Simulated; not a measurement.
# Fe2C2O6, r2SCAN: a self-consistent calculation at fixed positions

Program: an electronic-structure code (development build), plane waves with its own PAW datasets. The cell matches entry 9015962 of the Crystallography Open Database, at 1.010 times its volume per atom.

## Input

Lengths are in Å, energies in eV and positions fractional. Keys for the starting density, mixing and convergence are left out.

```yaml
crystal:
  lattice:
    - [2.18911585, 1.26388834, 4.23376209]
    - [-2.18911585, 1.26388834, 4.23376209]
    - [0.0, -2.52777668, 4.23376209]
  symmetry: { detect: false, time_reversal: true }
  atoms:
    - { symbol: Fe, position: [0.0, 0.0, 0.0], spin: 4.0 }
    - { symbol: Fe, position: [0.5, 0.5, 0.5], spin: 4.0 }
    - { symbol: C, position: [0.25, 0.25, 0.25] }
    - { symbol: C, position: [0.75, 0.75, 0.75] }
    - { symbol: O, position: [0.5383, 0.9617, 0.25] }
    - { symbol: O, position: [0.25, 0.5383, 0.9617] }
    - { symbol: O, position: [0.9617, 0.25, 0.5383] }
    - { symbol: O, position: [0.4617, 0.0383, 0.75] }
    - { symbol: O, position: [0.75, 0.4617, 0.0383] }
    - { symbol: O, position: [0.0383, 0.75, 0.4617] }
kpoints:
  mp_grid: { grid: [5, 5, 5], shift: [0.5, 0.5, 0.5] }
magnetization:
  spin_polarized: true
scf:
  occupations: { method: cold, width: 0.0104 }
  lower_state_search: standard
hamiltonian:
  pseudopotentials: { kind: paw }
  xc: r2scan
basis:
  ecutwfc: 500
```

## Result

- Free energy: -12881.9556 eV per cell, -1288.1956 eV per atom (its zero depends on the PAW datasets)
- Energy extrapolated to zero smearing: -12881.9556 eV per cell
- Valence electrons: 76
- k-points at the start of the run: 63
- Spin: collinear
- Total spin moment of the cell: about 0.0 μB

Electrons near each atom are the smooth valence density's integral over a sphere (radii in Å: Fe 1.40, C 1.06, O 0.95). The spheres may overlap, only waves up to 11 Å⁻¹ are summed, and the values aren't ionic charges. The spin moments are the program's own, from other spheres that don't overlap.

| Atom | Electrons | Spin moment, μB |
|---|---|---|
| Fe 1 | 17.30 | 0.01 |
| Fe 2 | 17.30 | -0.01 |
| C 3 | 6.29 | 0.00 |
| C 4 | 6.29 | 0.00 |
| O 5 | 6.16 | 0.00 |
| O 6 | 6.16 | 0.00 |
| O 7 | 6.16 | 0.00 |
| O 8 | 6.16 | 0.00 |
| O 9 | 6.16 | 0.00 |
| O 10 | 6.16 | 0.00 |

Long-wave Fourier components of the smooth valence density, as its integral over the cell times exp(-iG·r), in electrons:

| h k l | d, Å | Re | Im |
|---|---|---|---|
| 1 1 0 | 3.256 | 14.6 | 0.00 |
| 1 0 1 | 3.256 | 14.6 | 0.00 |
| 0 1 1 | 3.256 | 14.6 | 0.00 |
| 1 1 2 | 2.434 | 27.1 | 0.00 |
| 2 1 1 | 2.434 | 27.1 | 0.00 |
| 1 2 1 | 2.434 | 27.1 | 0.00 |
| 0 1 -1 | 2.189 | 11.7 | 0.00 |
| 1 0 -1 | 2.189 | 11.7 | 0.00 |
| 1 -1 0 | 2.189 | 11.7 | 0.00 |
| 2 2 2 | 2.117 | -4.30 | 0.00 |
| 0 1 2 | 1.945 | -14.2 | 0.00 |
| 1 0 2 | 1.945 | 14.2 | 0.00 |
| 1 2 0 | 1.945 | -14.2 | 0.00 |
| 2 1 0 | 1.945 | 14.2 | 0.00 |

This state isn't known to be the ground state.
